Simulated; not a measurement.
# N2SiF6, a composed functional: a self-consistent calculation at fixed positions

Program: an electronic-structure code (development build), plane waves with its own PAW datasets. The cell is strained, with displaced atoms. It was generated, and needn't be a real material.

## Input

Lengths are in Å, energies in eV and positions fractional. Keys for the starting density, mixing and convergence are left out.

```yaml
crystal:
  lattice:
    - [2.860188, 4.927517, -0.101908]
    - [-2.911659, 4.957234, -0.04261]
    - [-0.049169, -0.069185, 4.67444]
  atoms:
    - { symbol: "N", position: [0.310181, 0.338597, 0.298447] }
    - { symbol: "N", position: [0.680726, 0.666789, 0.674752] }
    - { symbol: Si, position: [0.014047, 0.003101, 0.028985] }
    - { symbol: F, position: [0.144282, 0.725339, 0.798251] }
    - { symbol: F, position: [0.133771, 0.146139, 0.814167] }
    - { symbol: F, position: [0.721932, 0.154475, 0.778485] }
    - { symbol: F, position: [0.867006, 0.242161, 0.191211] }
    - { symbol: F, position: [0.272698, 0.862152, 0.165685] }
    - { symbol: F, position: [0.856669, 0.861318, 0.193566] }
kpoints:
  mp_grid: { grid: [4, 4, 4], shift: [0.5, 0.5, 0.5] }
magnetization:
  spin_polarized: false
scf:
  occupations: { method: gaussian, width: 0.0637 }
  lower_state_search: "off"
hamiltonian:
  pseudopotentials: { kind: paw }
  xc: { exchange: { pbe: 0.59, rpw86: 0.41 }, correlation: pbesol }
basis:
  ecutwfc: 420
```

## Result

- Free energy: -6274.3023 eV per cell, -697.1447 eV per atom (its zero depends on the PAW datasets)
- Energy extrapolated to zero smearing: -6274.2693 eV per cell
- Valence electrons: 56
- k-points at the start of the run: 32
- Spin: not polarised

Electrons near each atom are the smooth valence density's integral over a sphere (radii in Å: N 1.02, Si 1.40, F 0.96). The spheres may overlap, only waves up to 11 Å⁻¹ are summed, and the values aren't ionic charges.

| Atom | Electrons |
|---|---|
| N 1 | 3.82 |
| N 2 | 3.81 |
| Si 3 | 10.80 |
| F 4 | 6.64 |
| F 5 | 6.71 |
| F 6 | 6.60 |
| F 7 | 6.92 |
| F 8 | 6.93 |
| F 9 | 6.70 |

Long-wave Fourier components of the smooth valence density, as its integral over the cell times exp(-iG·r), in electrons:

| h k l | d, Å | Re | Im |
|---|---|---|---|
| 0 1 0 | 5.007 | 13.2 | -0.65 |
| 1 0 0 | 4.960 | 13.5 | -0.36 |
| 1 1 0 | 4.941 | 13.2 | -0.01 |
| 0 0 1 | 4.672 | 12.2 | 0.12 |
| 1 0 -1 | 3.458 | 6.39 | -1.71 |
| 1 1 -1 | 3.446 | 7.07 | -1.84 |
| 0 1 1 | 3.421 | 8.26 | -1.24 |
| 0 1 -1 | 3.410 | 6.56 | 1.71 |
| 1 0 1 | 3.346 | 7.14 | -3.00 |
| 1 1 1 | 3.346 | 7.31 | -1.20 |
| 1 -1 0 | 2.885 | -0.69 | 1.29 |
| 1 2 0 | 2.874 | 0.06 | -2.27 |
| 2 1 0 | 2.847 | -1.17 | 0.14 |
| 0 2 0 | 2.503 | -16.0 | -1.49 |

This state isn't known to be the ground state.
